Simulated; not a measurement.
# Sb4Hg6K2, BLYP: a self-consistent calculation at fixed positions

Program: an electronic-structure code (development build), plane waves with its own PAW datasets. The cell is a crystal's, with a point defect. It was generated, and needn't be a real material.

## Input

Lengths are in Å, energies in eV and positions fractional. Keys for the starting density, mixing and convergence are left out.

```yaml
crystal:
  lattice:
    - [3.692021, 6.389398, 0.033456]
    - [-3.7182, 6.404512, 0.03009]
    - [-3.706005, 2.177683, 7.681683]
  atoms:
    - { symbol: Sb, position: [0.000952, 0.493342, 0.011496] }
    - { symbol: Hg, position: [0.484532, 0.018549, 0.992254] }
    - { symbol: Sb, position: [0.497701, 0.505374, 0.006439] }
    - { symbol: Sb, position: [0.001395, 0.003747, 0.011047] }
    - { symbol: K, position: [0.156233, 0.657233, 0.515366] }
    - { symbol: K, position: [0.819919, 0.322793, 0.496508] }
    - { symbol: Hg, position: [0.120751, 0.754505, 0.859059] }
    - { symbol: Hg, position: [0.106925, 0.286155, 0.855452] }
    - { symbol: Hg, position: [0.590524, 0.285364, 0.845545] }
    - { symbol: Hg, position: [0.842778, 0.276233, 0.139426] }
    - { symbol: Hg, position: [0.3954, 0.714359, 0.158015] }
    - { symbol: Sb, position: [0.863825, 0.737889, 0.134417] }
kpoints:
  mp_grid: { grid: [3, 3, 3], shift: [0.5, 0.5, 0.5] }
magnetization:
  spin_polarized: false
scf:
  occupations: { method: fermi_dirac }
  lower_state_search: "off"
hamiltonian:
  pseudopotentials: { kind: paw }
  xc: blyp
basis:
  ecutwfc: 420
```

## Result

- Free energy: -112112.5813 eV per cell, -9342.7151 eV per atom (its zero depends on the PAW datasets)
- Energy extrapolated to zero smearing: -112112.4998 eV per cell
- Valence electrons: 198
- k-points at the start of the run: 14
- Spin: not polarised

Electrons near each atom are the smooth valence density's integral over a sphere (radii in Å: Sb 1.40, Hg 1.40, K 1.40). The spheres may overlap, only waves up to 11 Å⁻¹ are summed, and the values aren't ionic charges.

| Atom | Electrons |
|---|---|
| Sb 1 | 14.09 |
| Hg 2 | 19.31 |
| Sb 3 | 14.19 |
| Sb 4 | 13.92 |
| K 5 | 7.85 |
| K 6 | 7.85 |
| Hg 7 | 19.17 |
| Hg 8 | 19.23 |
| Hg 9 | 19.12 |
| Hg 10 | 19.42 |
| Hg 11 | 19.17 |
| Sb 12 | 13.81 |

Long-wave Fourier components of the smooth valence density, as its integral over the cell times exp(-iG·r), in electrons:

| h k l | d, Å | Re | Im |
|---|---|---|---|
| 0 0 1 | 7.673 | 108 | 3.30 |
| 0 1 1 | 6.194 | 27.2 | -2.93 |
| 1 0 0 | 6.176 | 18.7 | -1.48 |
| 1 1 0 | 6.147 | 30.4 | -1.39 |
| 1 1 1 | 5.615 | -21.5 | -7.84 |
| 0 1 0 | 5.599 | -17.5 | -6.90 |
| 1 0 -1 | 5.580 | -19.7 | -6.27 |
| 0 1 2 | 4.295 | 26.8 | 2.21 |
| 1 0 1 | 4.292 | 18.4 | 2.59 |
| 1 1 -1 | 4.257 | 24.9 | 2.97 |
| 0 0 2 | 3.836 | 35.7 | 0.66 |
| 1 1 2 | 3.754 | -28.5 | -4.87 |
| 0 1 -1 | 3.735 | -17.2 | -4.80 |
| 1 0 -2 | 3.727 | -18.3 | -1.15 |

This state isn't known to be the ground state.
